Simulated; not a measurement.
# Cs2Pb2Cl6, r2SCAN: a self-consistent calculation at fixed positions

Program: an electronic-structure code (development build), plane waves with its own PAW datasets. The cell is strained, with displaced atoms. It was generated, and needn't be a real material.

## Input

Lengths are in Å, energies in eV and positions fractional. Keys for the starting density, mixing and convergence are left out.

```yaml
crystal:
  lattice:
    - [11.530273, -0.039315, -0.157407]
    - [-0.019657, 5.59617, -0.077577]
    - [-0.078703, -0.077577, 5.50198]
  atoms:
    - { symbol: Cs, position: [0.999954, 0.989897, 0.985824] }
    - { symbol: Cs, position: [0.502783, 0.020391, 0.002054] }
    - { symbol: Pb, position: [0.271785, 0.571488, 0.538806] }
    - { symbol: Pb, position: [0.727481, 0.522834, 0.453333] }
    - { symbol: Cl, position: [0.233717, 0.501725, 0.98508] }
    - { symbol: Cl, position: [0.742566, 0.510934, 0.970776] }
    - { symbol: Cl, position: [0.050025, 0.485899, 0.501345] }
    - { symbol: Cl, position: [0.485332, 0.507503, 0.495763] }
    - { symbol: Cl, position: [0.26774, 0.952961, 0.476266] }
    - { symbol: Cl, position: [0.738088, 0.010988, 0.528445] }
kpoints:
  mp_grid: { grid: [2, 3, 4], shift: [0.0, 0.5, 0.0] }
magnetization:
  spin_polarized: false
scf:
  occupations: { method: gaussian, width: 0.0145 }
  lower_state_search: "off"
hamiltonian:
  pseudopotentials: { kind: paw }
  xc: r2scan
basis:
  ecutwfc: 500
```

## Result

- Free energy: -41729.3934 eV per cell, -4172.9393 eV per atom (its zero depends on the PAW datasets)
- Energy extrapolated to zero smearing: -41729.3934 eV per cell
- Valence electrons: 88
- k-points at the start of the run: 14
- Spin: not polarised

Electrons near each atom are the smooth valence density's integral over a sphere (radii in Å: Cs 1.40, Pb 1.40, Cl 1.28). The spheres may overlap, only waves up to 11 Å⁻¹ are summed, and the values aren't ionic charges.

| Atom | Electrons |
|---|---|
| Cs 1 | 6.66 |
| Cs 2 | 6.66 |
| Pb 3 | 12.30 |
| Pb 4 | 11.84 |
| Cl 5 | 6.25 |
| Cl 6 | 6.24 |
| Cl 7 | 6.23 |
| Cl 8 | 6.28 |
| Cl 9 | 6.43 |
| Cl 10 | 6.22 |

Long-wave Fourier components of the smooth valence density, as its integral over the cell times exp(-iG·r), in electrons:

| h k l | d, Å | Re | Im |
|---|---|---|---|
| 1 0 0 | 11.527 | -4.75 | -2.61 |
| 2 0 0 | 5.763 | -21.8 | -4.08 |
| 0 1 0 | 5.594 | -20.9 | 7.49 |
| 0 0 1 | 5.499 | -20.8 | 1.63 |
| 1 -1 0 | 5.048 | -2.88 | 2.47 |
| 1 1 0 | 5.018 | 6.28 | 1.19 |
| 1 0 -1 | 5.018 | 1.13 | 1.61 |
| 1 0 1 | 4.910 | 7.56 | 3.34 |
| 2 0 -1 | 4.035 | 18.9 | 0.85 |
| 2 -1 0 | 4.029 | 19.4 | 10.9 |
| 2 1 0 | 3.999 | 16.6 | -3.21 |
| 0 1 -1 | 3.978 | 17.5 | -5.88 |
| 2 0 1 | 3.924 | 16.8 | -0.74 |
| 0 1 1 | 3.868 | 16.3 | -5.92 |

This state isn't known to be the ground state.
